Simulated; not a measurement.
# In3Si2Cs2, r2SCANh: a self-consistent calculation at fixed positions

Program: an electronic-structure code (development build), plane waves with its own PAW datasets. The cell is a known structure type with other elements put in, then strained and with its atoms displaced. It was generated, and needn't be a real material.

## Input

Lengths are in Å, energies in eV and positions fractional. Keys for the starting density, mixing and convergence are left out.

```yaml
crystal:
  lattice:
    - [-1.8e-05, 4.690381, -0.000209]
    - [5.912763, -2.345213, 0.000309]
    - [1.477749, 0.00033, -7.527364]
  atoms:
    - { symbol: In, position: [0.99698, 0.98843, 0.987655] }
    - { symbol: In, position: [0.313738, 0.578945, 0.8662] }
    - { symbol: In, position: [0.673432, 0.371299, 0.122184] }
    - { symbol: Si, position: [0.079268, 0.208991, 0.342889] }
    - { symbol: Si, position: [0.863611, 0.797734, 0.6338] }
    - { symbol: Cs, position: [0.622646, 0.242545, 0.668488] }
    - { symbol: Cs, position: [0.391379, 0.784892, 0.318588] }
kpoints:
  mp_grid: { grid: [3, 2, 1], shift: [0, 0, 0] }
magnetization:
  spin_polarized: false
scf:
  occupations: { method: cold, width: 0.0408 }
hamiltonian:
  pseudopotentials: { kind: paw }
  xc: r2scanh
basis:
  ecutwfc: 500
```

## Result

The hybrid ran on the mesh above. Its free energy and density were then corrected to a 4×3×3 mesh, by adding the change that an r2SCAN run showed between the two meshes.

- Free energy: -29482.2129 eV per cell, -4211.7447 eV per atom (its zero depends on the PAW datasets)
- Valence electrons: 65
- k-points at the start of the run: 4
- Spin: not polarised

Electrons near each atom are the smooth valence density's integral over a sphere (radii in Å: In 1.40, Si 1.40, Cs 1.40). The spheres may overlap, only waves up to 11 Å⁻¹ are summed, and the values aren't ionic charges.

| Atom | Electrons |
|---|---|
| In 1 | 11.35 |
| In 2 | 11.37 |
| In 3 | 11.38 |
| Si 4 | 2.93 |
| Si 5 | 2.92 |
| Cs 6 | 6.76 |
| Cs 7 | 6.76 |

Long-wave Fourier components of the smooth valence density, as its integral over the cell times exp(-iG·r), in electrons:

| h k l | d, Å | Re | Im |
|---|---|---|---|
| 0 0 1 | 7.527 | 17.3 | 0.94 |
| 0 1 0 | 5.802 | -2.97 | -2.11 |
| 0 1 1 | 5.094 | -5.13 | -3.11 |
| 1 -1 0 | 4.349 | 1.44 | 0.32 |
| 1 0 0 | 4.348 | -2.82 | 0.80 |
| 0 1 -1 | 4.219 | 0.65 | 0.62 |
| 1 0 1 | 3.889 | 9.82 | 0.50 |
| 1 -1 -1 | 3.889 | 13.5 | -3.20 |
| 0 0 2 | 3.764 | 2.20 | 0.78 |
| 1 -1 1 | 3.653 | 1.49 | 1.97 |
| 1 0 -1 | 3.653 | -0.06 | -1.22 |
| 0 1 2 | 3.478 | -5.48 | 0.02 |
| 1 -2 0 | 2.984 | 21.0 | -3.72 |
| 1 1 0 | 2.984 | 23.1 | 2.76 |

This state isn't known to be the ground state.
